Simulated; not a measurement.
# Fe2Ti2Dy, RPBE: a self-consistent calculation at fixed positions

Program: an electronic-structure code (development build), plane waves with its own PAW datasets. The cell is a known structure type with other elements put in, at an estimated volume. It was generated, and needn't be a real material.

## Input

Lengths are in Å, energies in eV and positions fractional. Keys for the starting density, mixing and convergence are left out.

```yaml
crystal:
  lattice:
    - [0.0, 3.900811, 0.0]
    - [3.900811, 0.0, 0.0]
    - [1.950406, 1.950406, -5.167186]
  atoms:
    - { symbol: Fe, position: [0.75, 0.25, 0.5] }
    - { symbol: Fe, position: [0.25, 0.75, 0.5] }
    - { symbol: Ti, position: [0.375, 0.375, 0.25] }
    - { symbol: Ti, position: [0.625, 0.625, 0.75] }
    - { symbol: Dy, position: [0.0, 0.0, 0.0] }
kpoints:
  mp_grid: { grid: [5, 5, 4], shift: [0.0, 0.0, 0.0] }
magnetization:
  spin_polarized: false
scf:
  occupations: { method: fermi_dirac, width: 0.0107 }
  lower_state_search: "off"
hamiltonian:
  pseudopotentials: { kind: paw }
  xc: rpbe
basis:
  ecutwfc: 420
```

## Result

- Free energy: -24589.7812 eV per cell, -4917.9562 eV per atom (its zero depends on the PAW datasets)
- Energy extrapolated to zero smearing: -24589.7719 eV per cell
- Valence electrons: 76
- k-points at the start of the run: 33
- Spin: not polarised

Electrons near each atom are the smooth valence density's integral over a sphere (radii in Å: Fe 1.40, Ti 1.40, Dy 1.40). The spheres may overlap, only waves up to 11 Å⁻¹ are summed, and the values aren't ionic charges.

| Atom | Electrons |
|---|---|
| Fe 1 | 16.13 |
| Fe 2 | 16.13 |
| Ti 3 | 11.46 |
| Ti 4 | 11.46 |
| Dy 5 | 18.04 |

Long-wave Fourier components of the smooth valence density, as its integral over the cell times exp(-iG·r), in electrons:

| h k l | d, Å | Re | Im |
|---|---|---|---|
| 0 0 1 | 5.167 | -11.7 | 0.00 |
| 0 1 0 | 3.650 | 2.47 | 0.00 |
| 1 0 0 | 3.650 | 2.47 | 0.00 |
| 0 1 1 | 3.650 | 2.47 | 0.00 |
| 1 0 1 | 3.650 | 2.47 | 0.00 |
| 1 1 1 | 2.758 | 3.71 | 0.00 |
| 1 -1 0 | 2.758 | 3.71 | 0.00 |
| 0 0 2 | 2.584 | 19.2 | 0.00 |
| 0 1 2 | 2.582 | 20.4 | 0.00 |
| 0 1 -1 | 2.582 | 20.4 | 0.00 |
| 1 0 2 | 2.582 | 20.4 | 0.00 |
| 1 0 -1 | 2.582 | 20.4 | 0.00 |
| 1 1 0 | 2.433 | 30.5 | 0.00 |
| 1 -1 1 | 2.433 | 30.5 | 0.00 |

A later search on this cell and these settings reached a state 1.5 meV per atom lower, so the state above isn't the ground state.
